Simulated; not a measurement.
# CdTiO3, BLYP: a self-consistent calculation at fixed positions

Program: an electronic-structure code (development build), plane waves with its own PAW datasets. The cell is a known structure type with other elements put in, at an estimated volume. It was generated, and needn't be a real material.

## Input

Lengths are in Å, energies in eV and positions fractional. Keys for the starting density, mixing and convergence are left out.

```yaml
crystal:
  lattice:
    - [3.78249468, 0.0, 0.0]
    - [0.0, 3.78249468, 0.0]
    - [0.0, 0.0, 3.78249468]
  atoms:
    - { symbol: Cd, position: [0.0, 0.0, 0.0] }
    - { symbol: Ti, position: [0.5, 0.5, 0.5] }
    - { symbol: O, position: [0.5, 0.5, 0.0] }
    - { symbol: O, position: [0.5, 0.0, 0.5] }
    - { symbol: O, position: [0.0, 0.5, 0.5] }
kpoints:
  mp_grid: { grid: [5, 5, 5], shift: [0.0, 0.0, 0.0] }
magnetization:
  spin_polarized: false
scf:
  occupations: { method: tetrahedron }
  lower_state_search: "off"
hamiltonian:
  pseudopotentials: { kind: paw }
  xc: blyp
basis:
  ecutwfc: 420
```

## Result

- Free energy: -12486.9198 eV per cell, -2497.3840 eV per atom (its zero depends on the PAW datasets)
- Valence electrons: 50
- k-points at the start of the run: 10
- Spin: not polarised

Electrons near each atom are the smooth valence density's integral over a sphere (radii in Å: Cd 1.40, Ti 1.40, O 0.95). The spheres may overlap, only waves up to 11 Å⁻¹ are summed, and the values aren't ionic charges.

| Atom | Electrons |
|---|---|
| Cd 1 | 18.38 |
| Ti 2 | 12.66 |
| O 3 | 5.78 |
| O 4 | 5.78 |
| O 5 | 5.78 |

Long-wave Fourier components of the smooth valence density, as the integral over the cell of the density times exp(-iG·r), in electrons:

| h k l | d, Å | Re | Im |
|---|---|---|---|
| 0 0 1 | 3.783 | 1.74 | 0.00 |
| 0 1 0 | 3.783 | 1.74 | 0.00 |
| 1 0 0 | 3.783 | 1.74 | 0.00 |
| 0 1 1 | 2.675 | 14.7 | 0.00 |
| 0 1 -1 | 2.675 | 14.7 | 0.00 |
| 1 0 1 | 2.675 | 14.7 | 0.00 |
| 1 0 -1 | 2.675 | 14.7 | 0.00 |
| 1 1 0 | 2.675 | 14.7 | 0.00 |
| 1 -1 0 | 2.675 | 14.7 | 0.00 |
| 1 1 1 | 2.184 | 15.3 | 0.00 |
| 1 1 -1 | 2.184 | 15.3 | 0.00 |
| 1 -1 1 | 2.184 | 15.3 | 0.00 |
| 1 -1 -1 | 2.184 | 15.3 | 0.00 |
| 0 0 2 | 1.891 | 21.6 | 0.00 |

This state isn't known to be the ground state.
